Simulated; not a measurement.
# BMg2, PBE: a self-consistent calculation at fixed positions

Program: an electronic-structure code (development build), plane waves with its own PAW datasets. The cell is a known structure type with other elements put in, then strained and with its atoms displaced. It was generated, and needn't be a real material.

## Input

Lengths are in Å, energies in eV and positions fractional. Keys for the starting density, mixing and convergence are left out.

```yaml
crystal:
  lattice:
    - [-0.013888, 2.922153, 2.851646]
    - [2.905356, -0.043577, 2.881336]
    - [2.871493, 2.917979, -0.009714]
  atoms:
    - { symbol: B, position: [0.903247, 0.11279, 0.96961] }
    - { symbol: Mg, position: [0.229491, 0.266654, 0.155587] }
    - { symbol: Mg, position: [0.675514, 0.697561, 0.85499] }
kpoints:
  mp_grid: { grid: [5, 5, 5], shift: [0.0, 0.0, 0.0] }
magnetization:
  spin_polarized: false
scf:
  occupations: { method: tetrahedron }
  lower_state_search: "off"
hamiltonian:
  pseudopotentials: { kind: paw }
  xc: pbe
basis:
  ecutwfc: 420
```

## Result

- Free energy: -4001.1010 eV per cell, -1333.7003 eV per atom (its zero depends on the PAW datasets)
- Valence electrons: 23
- k-points at the start of the run: 63
- Spin: not polarised

Electrons near each atom are the smooth valence density's integral over a sphere (radii in Å: B 1.15, Mg 1.40). The spheres may overlap, only waves up to 11 Å⁻¹ are summed, and the values aren't ionic charges.

| Atom | Electrons |
|---|---|
| B 1 | 2.64 |
| Mg 2 | 9.24 |
| Mg 3 | 9.31 |

Long-wave Fourier components of the smooth valence density, as its integral over the cell times exp(-iG·r), in electrons:

| h k l | d, Å | Re | Im |
|---|---|---|---|
| 0 1 0 | 3.392 | -1.92 | -1.56 |
| 1 0 0 | 3.346 | -1.02 | 0.26 |
| 0 0 1 | 3.340 | 10.5 | 0.05 |
| 1 1 1 | 3.326 | -1.61 | -1.18 |
| 1 0 1 | 2.941 | -11.2 | -2.29 |
| 0 1 1 | 2.895 | -11.6 | -1.74 |
| 1 1 0 | 2.871 | -10.5 | -5.30 |
| 1 -1 0 | 2.080 | 11.5 | 2.55 |
| 0 1 -1 | 2.068 | 8.02 | 0.67 |
| 1 1 2 | 2.047 | 7.62 | 2.65 |
| 1 2 1 | 2.046 | 10.5 | 5.22 |
| 2 1 1 | 2.041 | 9.28 | 7.44 |
| 1 0 -1 | 2.032 | 8.15 | 2.90 |
| 1 -1 1 | 1.783 | 6.49 | 1.19 |

This state isn't known to be the ground state.
